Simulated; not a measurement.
# Os2Si2Y, a composed functional: a self-consistent calculation at fixed positions

Program: an electronic-structure code (development build), plane waves with its own PAW datasets. The cell is a known structure type with other elements put in, at an estimated volume. It was generated, and needn't be a real material.

## Input

Lengths are in Å, energies in eV and positions fractional. Keys for the starting density, mixing and convergence are left out.

```yaml
crystal:
  lattice:
    - [0.0, 4.151635, 0.0]
    - [4.151635, 0.0, 0.0]
    - [2.075818, 2.075818, -4.973114]
  atoms:
    - { symbol: Os, position: [0.75, 0.25, 0.5], spin: 2.0 }
    - { symbol: Os, position: [0.25, 0.75, 0.5], spin: 2.0 }
    - { symbol: Si, position: [0.375, 0.375, 0.25] }
    - { symbol: Si, position: [0.625, 0.625, 0.75] }
    - { symbol: "Y", position: [0.0, 0.0, 0.0] }
kpoints:
  mp_grid: { grid: [3, 3, 2], shift: [0, 0, 0] }
magnetization:
  spin_polarized: true
scf:
  occupations: { method: fermi_dirac }
hamiltonian:
  pseudopotentials: { kind: paw }
  xc: { preset: r2scan0, exx: 0.117 }
basis:
  ecutwfc: 500
```

## Result

The hybrid ran on the mesh above. Its free energy and density were then corrected to a 5×5×4 mesh, by adding the change that an r2SCAN run showed between the two meshes.

- Free energy: -27933.0152 eV per cell, -5586.6030 eV per atom (its zero depends on the PAW datasets)
- Valence electrons: 51
- k-points at the start of the run: 8
- Spin: collinear, with every site's spin moment under 0.01 μB

Electrons near each atom are the smooth valence density's integral over a sphere (radii in Å: Os 1.40, Si 1.40, Y 1.40). The spheres may overlap, only waves up to 11 Å⁻¹ are summed, and the values aren't ionic charges.

| Atom | Electrons |
|---|---|
| Os 1 | 15.10 |
| Os 2 | 15.10 |
| Si 3 | 4.01 |
| Si 4 | 4.01 |
| Y 5 | 8.78 |

Long-wave Fourier components of the smooth valence density, as its integral over the cell times exp(-iG·r), in electrons:

| h k l | d, Å | Re | Im |
|---|---|---|---|
| 0 0 1 | 4.973 | -17.9 | 0.00 |
| 0 1 1 | 3.831 | 4.05 | 0.00 |
| 1 0 0 | 3.831 | 4.05 | 0.00 |
| 0 1 0 | 3.831 | 4.05 | 0.00 |
| 1 0 1 | 3.831 | 4.05 | 0.00 |
| 1 1 1 | 2.936 | -10.8 | 0.00 |
| 1 -1 0 | 2.936 | -10.8 | 0.00 |
| 0 1 2 | 2.591 | 5.23 | 0.00 |
| 0 1 -1 | 2.591 | 5.23 | 0.00 |
| 1 0 2 | 2.591 | 5.23 | 0.00 |
| 1 0 -1 | 2.591 | 5.23 | 0.00 |
| 1 1 0 | 2.528 | 19.0 | 0.00 |
| 1 1 2 | 2.528 | 19.0 | 0.00 |
| 1 -1 1 | 2.528 | 19.0 | 0.00 |

This state isn't known to be the ground state.
